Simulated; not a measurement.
# Si2TbPCuHf, PBE: a self-consistent calculation at fixed positions

Program: an electronic-structure code (development build), plane waves with its own PAW datasets. The cell is a stack of two films. It was generated, and needn't be a real material.

## Input

Lengths are in Å, energies in eV and positions fractional. Keys for the starting density, mixing and convergence are left out.

```yaml
crystal:
  lattice:
    - [6.082458, -0.0913, -0.043655]
    - [-0.670624, 3.703348, 0.019373]
    - [-0.047532, 0.026517, 6.686586]
  atoms:
    - { symbol: Si, position: [0.995814, 0.217974, 0.247138] }
    - { symbol: Si, position: [0.859005, 0.634562, 0.127708] }
    - { symbol: Tb, position: [0.427646, 0.91352, 0.185511] }
    - { symbol: P, position: [0.994074, 0.522344, 0.808293] }
    - { symbol: Cu, position: [0.417869, 0.523708, 0.804926] }
    - { symbol: Hf, position: [0.772618, 0.006857, 0.618987] }
kpoints:
  mp_grid: { grid: [3, 5, 3], shift: [0.0, 0.0, 0.5] }
magnetization:
  spin_polarized: true
scf:
  occupations: { method: fermi_dirac, width: 0.1236 }
hamiltonian:
  pseudopotentials: { kind: paw }
  xc: pbe
basis:
  ecutwfc: 420
```

## Result

- Free energy: -34316.1890 eV per cell, -5719.3648 eV per atom (its zero depends on the PAW datasets)
- Energy extrapolated to zero smearing: -34315.9704 eV per cell
- Valence electrons: 77
- k-points at the start of the run: 23
- Spin: collinear
- Total spin moment of the cell: about 5.9 μB

Electrons near each atom are the smooth valence density's integral over a sphere (radii in Å: Si 1.40, Tb 1.40, P 1.39, Cu 1.40, Hf 1.40). The spheres may overlap, only waves up to 11 Å⁻¹ are summed, and the values aren't ionic charges. The spin moments are the program's own, from other spheres that don't overlap.

| Atom | Electrons | Spin moment, μB |
|---|---|---|
| Si 1 | 3.61 | -0.01 |
| Si 2 | 3.64 | -0.01 |
| Tb 3 | 16.65 | 5.73 |
| P 4 | 4.58 | 0.00 |
| Cu 5 | 18.23 | 0.00 |
| Hf 6 | 23.76 | 0.01 |

Long-wave Fourier components of the smooth valence density, as its integral over the cell times exp(-iG·r), in electrons:

| h k l | d, Å | Re | Im |
|---|---|---|---|
| 0 0 1 | 6.686 | -0.95 | 16.0 |
| 1 0 0 | 5.968 | -17.9 | 9.45 |
| 1 0 -1 | 4.481 | 0.99 | -19.4 |
| 1 0 1 | 4.425 | -21.2 | -19.2 |
| 0 1 0 | 3.693 | 11.7 | 8.19 |
| 1 -1 0 | 3.452 | -0.31 | 29.0 |
| 0 0 2 | 3.343 | -22.2 | -17.8 |
| 0 1 1 | 3.243 | -12.2 | -8.14 |
| 0 1 -1 | 3.222 | -18.7 | 17.4 |
| 1 -1 -1 | 3.086 | 16.3 | -31.0 |
| 1 -1 1 | 3.050 | -21.2 | 10.5 |
| 2 0 0 | 2.984 | 0.61 | 27.6 |
| 1 0 -2 | 2.932 | -3.91 | 12.5 |
| 1 0 2 | 2.901 | 32.7 | 7.35 |

This state isn't known to be the ground state. An open f shell has many self-consistent states, and a run often ends in a higher one.
